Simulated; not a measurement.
# I2Nd2O4H8, PBEsol: a self-consistent calculation at fixed positions

Program: an electronic-structure code (development build), plane waves with its own PAW datasets. The cell is a known structure type with other elements put in, at an estimated volume. It was generated, and needn't be a real material.

## Input

Lengths are in Å, energies in eV and positions fractional. Keys for the starting density, mixing and convergence are left out.

```yaml
crystal:
  lattice:
    - [5.824654, 0.0, 0.0]
    - [2.907854, 6.400536, 0.0]
    - [0.974424, 2.984068, 6.301387]
  atoms:
    - { symbol: I, position: [0.25544, 0.12204, 0.23322] }
    - { symbol: I, position: [0.74456, 0.87796, 0.76678] }
    - { symbol: Nd, position: [0.309, 0.378, 0.483] }
    - { symbol: Nd, position: [0.691, 0.622, 0.517] }
    - { symbol: O, position: [0.9858, 0.7182, 0.2951] }
    - { symbol: O, position: [0.0142, 0.2818, 0.7049] }
    - { symbol: O, position: [0.6131, 0.4807, 0.2914] }
    - { symbol: O, position: [0.3869, 0.5193, 0.7086] }
    - { symbol: H, position: [0.978946, 0.862133, 0.315071] }
    - { symbol: H, position: [0.021054, 0.137867, 0.684929] }
    - { symbol: H, position: [0.808113, 0.371732, 0.301509] }
    - { symbol: H, position: [0.191887, 0.628268, 0.698491] }
    - { symbol: H, position: [0.58352, 0.622471, 0.138905] }
    - { symbol: H, position: [0.41648, 0.377529, 0.861095] }
    - { symbol: H, position: [0.967163, 0.779301, 0.127484] }
    - { symbol: H, position: [0.032837, 0.220699, 0.872516] }
kpoints:
  mp_grid: { grid: [4, 3, 3], shift: [0.0, 0.0, 0.0] }
magnetization:
  spin_polarized: false
scf:
  occupations: { method: fermi_dirac }
  lower_state_search: "off"
hamiltonian:
  pseudopotentials: { kind: paw }
  xc: pbesol
basis:
  ecutwfc: 420
```

## Result

- Free energy: -31703.5493 eV per cell, -1981.4718 eV per atom (its zero depends on the PAW datasets)
- Energy extrapolated to zero smearing: -31702.9449 eV per cell
- Valence electrons: 94
- k-points at the start of the run: 19
- Spin: not polarised

Electrons near each atom are the smooth valence density's integral over a sphere (radii in Å: I 1.40, Nd 1.40, O 0.95, H 0.66). The spheres may overlap, only waves up to 11 Å⁻¹ are summed, and the values aren't ionic charges.

| Atom | Electrons |
|---|---|
| I 1 | 15.11 |
| I 2 | 15.11 |
| Nd 3 | 11.86 |
| Nd 4 | 11.86 |
| O 5 | 5.92 |
| O 6 | 5.92 |
| O 7 | 5.92 |
| O 8 | 5.92 |
| H 9 | 0.82 |
| H 10 | 0.82 |
| H 11 | 0.82 |
| H 12 | 0.82 |
| H 13 | 0.81 |
| H 14 | 0.81 |
| H 15 | 0.82 |
| H 16 | 0.82 |

Long-wave Fourier components of the smooth valence density, as its integral over the cell times exp(-iG·r), in electrons:

| h k l | d, Å | Re | Im |
|---|---|---|---|
| 0 0 1 | 6.301 | -24.7 | 0.00 |
| 0 1 0 | 5.785 | -9.14 | 0.00 |
| 0 1 1 | 5.627 | 10.3 | 0.00 |
| 1 0 0 | 5.295 | -3.76 | 0.00 |
| 1 1 0 | 5.023 | -20.2 | 0.00 |
| 1 1 1 | 4.733 | -8.93 | 0.00 |
| 1 0 -1 | 4.168 | 22.7 | 0.00 |
| 1 0 1 | 3.948 | -12.2 | 0.00 |
| 0 1 -1 | 3.568 | 23.8 | 0.00 |
| 0 1 2 | 3.457 | -20.6 | 0.00 |
| 1 2 1 | 3.432 | -10.5 | 0.00 |
| 1 1 -1 | 3.430 | 13.4 | 0.00 |
| 1 -1 -1 | 3.336 | 20.6 | 0.00 |
| 1 -1 0 | 3.307 | 34.5 | 0.00 |

This state isn't known to be the ground state.
